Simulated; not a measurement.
# O6B2Tl6, a composed functional: a self-consistent calculation at fixed positions

Program: an electronic-structure code (development build), plane waves with its own PAW datasets. The cell is a slab in vacuum. It was generated, and needn't be a real material.

## Input

Lengths are in Å, energies in eV and positions fractional. Keys for the starting density, mixing and convergence are left out.

```yaml
crystal:
  lattice:
    - [9.342759, 0.0, 0.0]
    - [-4.654957, -7.926027, 0.0]
    - [0.0, 0.0, 18.94038047]
  atoms:
    - { symbol: O, position: [0.162227, 0.574947, 0.45239434] }
    - { symbol: O, position: [0.563269, 0.402472, 0.54505504] }
    - { symbol: O, position: [0.409427, 0.835386, 0.45004878] }
    - { symbol: O, position: [0.832128, 0.41666, 0.55122338] }
    - { symbol: O, position: [0.428767, 0.58952, 0.45235806] }
    - { symbol: O, position: [0.580799, 0.151724, 0.54889044] }
    - { symbol: B, position: [0.327615, 0.66058, 0.44877662] }
    - { symbol: B, position: [0.660945, 0.329847, 0.55041655] }
    - { symbol: Tl, position: [0.349937, 0.29289, 0.45152284] }
    - { symbol: Tl, position: [0.287598, 0.929292, 0.54882892] }
    - { symbol: Tl, position: [0.942423, 0.643244, 0.4493358] }
    - { symbol: Tl, position: [0.630562, 0.693216, 0.54973118] }
    - { symbol: Tl, position: [0.701445, 0.056301, 0.44999751] }
    - { symbol: Tl, position: [0.044, 0.34393, 0.55012079] }
kpoints:
  mp_grid: { grid: [3, 3, 1], shift: [0.0, 0.0, 0.0] }
magnetization:
  spin_polarized: false
scf:
  occupations: { method: methfessel_paxton, width: 0.0699 }
  lower_state_search: "off"
hamiltonian:
  pseudopotentials: { kind: paw }
  xc: { exchange: rpw86, correlation: lda }
efield:
  axis: 3
  dipole_correction: true
basis:
  ecutwfc: 420
```

## Result

- Free energy: -73554.1939 eV per cell, -5253.8710 eV per atom (its zero depends on the PAW datasets)
- Energy extrapolated to zero smearing: -73554.1939 eV per cell
- Valence electrons: 120
- k-points at the start of the run: 5
- Spin: not polarised

Electrons near each atom are the smooth valence density's integral over a sphere (radii in Å: O 0.95, B 1.15, Tl 1.40). The spheres may overlap, only waves up to 11 Å⁻¹ are summed, and the values aren't ionic charges.

| Atom | Electrons |
|---|---|
| O 1 | 5.85 |
| O 2 | 5.82 |
| O 3 | 5.80 |
| O 4 | 5.81 |
| O 5 | 5.80 |
| O 6 | 5.77 |
| B 7 | 5.37 |
| B 8 | 5.12 |
| Tl 9 | 11.14 |
| Tl 10 | 11.13 |
| Tl 11 | 11.12 |
| Tl 12 | 11.15 |
| Tl 13 | 11.13 |
| Tl 14 | 11.13 |

Long-wave Fourier components of the smooth valence density, as its integral over the cell times exp(-iG·r), in electrons:

| h k l | d, Å | Re | Im |
|---|---|---|---|
| 0 0 1 | 18.940 | -113 | -0.05 |
| 0 0 2 | 9.470 | 91.8 | 0.08 |
| 1 0 0 | 8.056 | -16.4 | -0.74 |
| 1 -1 0 | 8.041 | -16.9 | 0.71 |
| 0 1 0 | 7.926 | -15.7 | -0.23 |
| 1 0 1 | 7.413 | 11.3 | 0.70 |
| 1 0 -1 | 7.413 | 19.8 | 0.84 |
| 1 -1 1 | 7.402 | 19.8 | -0.77 |
| 1 -1 -1 | 7.402 | 11.9 | -0.50 |
| 0 1 1 | 7.312 | 19.3 | 0.21 |
| 0 1 -1 | 7.312 | 10.3 | 0.30 |
| 0 0 3 | 6.314 | -62.6 | -0.09 |
| 1 0 2 | 6.136 | -5.29 | -0.69 |
| 1 0 -2 | 6.136 | -21.1 | -0.98 |

This state isn't known to be the ground state.
